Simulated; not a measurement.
# O6AuGd3, PBE: a self-consistent calculation at fixed positions

Program: an electronic-structure code (development build), plane waves with its own PAW datasets. The cell is strained, with displaced atoms. It was generated, and needn't be a real material.

## Input

Lengths are in Å, energies in eV and positions fractional. Keys for the starting density, mixing and convergence are left out.

```yaml
crystal:
  lattice:
    - [3.658771, 0.002665, -0.000458]
    - [-0.099901, 5.599809, -0.000311]
    - [-1.570878, -0.093724, 6.856446]
  atoms:
    - { symbol: O, position: [0.124404, 0.792502, 0.793034] }
    - { symbol: O, position: [0.865484, 0.204165, 0.199792] }
    - { symbol: Au, position: [0.010692, 0.99351, 0.002031] }
    - { symbol: Gd, position: [0.00356, 0.001887, 0.496828] }
    - { symbol: O, position: [0.159341, 0.300273, 0.880862] }
    - { symbol: O, position: [0.820896, 0.688205, 0.11171] }
    - { symbol: Gd, position: [0.393256, 0.467993, 0.23533] }
    - { symbol: Gd, position: [0.602683, 0.528511, 0.768548] }
    - { symbol: O, position: [0.48657, 0.737703, 0.484254] }
    - { symbol: O, position: [0.515328, 0.263597, 0.525878] }
kpoints:
  mp_grid: { grid: [5, 3, 3], shift: [0.0, 0.5, 0.0] }
magnetization:
  spin_polarized: false
scf:
  occupations: { method: fermi_dirac }
  lower_state_search: "off"
hamiltonian:
  pseudopotentials: { kind: paw }
  xc: pbe
basis:
  ecutwfc: 420
```

## Result

- Free energy: -44539.5978 eV per cell, -4453.9598 eV per atom (its zero depends on the PAW datasets)
- Energy extrapolated to zero smearing: -44538.4813 eV per cell
- Valence electrons: 109
- k-points at the start of the run: 23
- Spin: not polarised

Electrons near each atom are the smooth valence density's integral over a sphere (radii in Å: O 0.95, Au 1.40, Gd 1.40). The spheres may overlap, only waves up to 11 Å⁻¹ are summed, and the values aren't ionic charges.

| Atom | Electrons |
|---|---|
| O 1 | 5.71 |
| O 2 | 5.70 |
| Au 3 | 18.22 |
| Gd 4 | 15.87 |
| O 5 | 5.63 |
| O 6 | 5.64 |
| Gd 7 | 15.93 |
| Gd 8 | 15.96 |
| O 9 | 5.67 |
| O 10 | 5.68 |

Long-wave Fourier components of the smooth valence density, as its integral over the cell times exp(-iG·r), in electrons:

| h k l | d, Å | Re | Im |
|---|---|---|---|
| 0 0 1 | 6.856 | 5.03 | 0.07 |
| 0 1 0 | 5.599 | 0.12 | 0.06 |
| 0 1 -1 | 4.366 | 4.30 | 1.01 |
| 0 1 1 | 4.308 | -9.31 | 0.16 |
| 1 0 0 | 3.566 | 7.62 | -0.82 |
| 1 0 -1 | 3.500 | 16.5 | 0.23 |
| 0 0 2 | 3.428 | 4.20 | -0.23 |
| 1 -1 0 | 3.035 | 42.3 | -1.27 |
| 1 -1 -1 | 2.985 | -7.51 | -0.88 |
| 1 1 0 | 2.981 | 36.4 | -0.89 |
| 1 1 -1 | 2.951 | -14.7 | -0.55 |
| 0 1 -2 | 2.942 | 38.0 | 1.05 |
| 1 0 1 | 2.908 | 11.5 | -0.07 |
| 0 1 2 | 2.906 | 38.6 | 0.68 |

This state isn't known to be the ground state.
